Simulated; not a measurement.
# Zn3Cu, PBE: a self-consistent calculation at fixed positions

Program: an electronic-structure code (development build), plane waves with its own PAW datasets. The cell is a known structure type with other elements put in, at an estimated volume. It was generated, and needn't be a real material.

## Input

Lengths are in Å, energies in eV and positions fractional. Keys for the starting density, mixing and convergence are left out.

```yaml
crystal:
  lattice:
    - [3.747229, 0.0, 0.0]
    - [0.0, 3.747229, 0.0]
    - [0.0, 0.0, 3.747229]
  atoms:
    - { symbol: Zn, position: [0.0, 0.5, 0.5] }
    - { symbol: Zn, position: [0.5, 0.0, 0.5] }
    - { symbol: Zn, position: [0.5, 0.5, 0.0] }
    - { symbol: Cu, position: [0.0, 0.0, 0.0] }
kpoints:
  mp_grid: { grid: [5, 5, 5], shift: [0.0, 0.0, 0.0] }
magnetization:
  spin_polarized: false
scf:
  occupations: { method: fermi_dirac }
  lower_state_search: "off"
hamiltonian:
  pseudopotentials: { kind: paw }
  xc: pbe
basis:
  ecutwfc: 420
```

## Result

- Free energy: -16582.4369 eV per cell, -4145.6092 eV per atom (its zero depends on the PAW datasets)
- Energy extrapolated to zero smearing: -16582.4225 eV per cell
- Valence electrons: 55
- k-points at the start of the run: 10
- Spin: not polarised

Electrons near each atom are the smooth valence density's integral over a sphere (radii in Å: Zn 1.40, Cu 1.40). The spheres may overlap, only waves up to 11 Å⁻¹ are summed, and the values aren't ionic charges.

| Atom | Electrons |
|---|---|
| Zn 1 | 11.56 |
| Zn 2 | 11.56 |
| Zn 3 | 11.56 |
| Cu 4 | 18.74 |

Long-wave Fourier components of the smooth valence density, as the integral over the cell of the density times exp(-iG·r), in electrons:

| h k l | d, Å | Re | Im |
|---|---|---|---|
| 0 0 1 | 3.747 | 6.48 | 0.00 |
| 0 1 0 | 3.747 | 6.48 | 0.00 |
| 1 0 0 | 3.747 | 6.48 | 0.00 |
| 0 1 1 | 2.650 | 5.86 | 0.00 |
| 0 1 -1 | 2.650 | 5.86 | 0.00 |
| 1 0 1 | 2.650 | 5.86 | 0.00 |
| 1 0 -1 | 2.650 | 5.86 | 0.00 |
| 1 1 0 | 2.650 | 5.86 | 0.00 |
| 1 -1 0 | 2.650 | 5.86 | 0.00 |
| 1 1 1 | 2.163 | 32.3 | 0.00 |
| 1 1 -1 | 2.163 | 32.3 | 0.00 |
| 1 -1 1 | 2.163 | 32.3 | 0.00 |
| 1 -1 -1 | 2.163 | 32.3 | 0.00 |
| 0 0 2 | 1.874 | 28.8 | 0.00 |

This state isn't known to be the ground state.
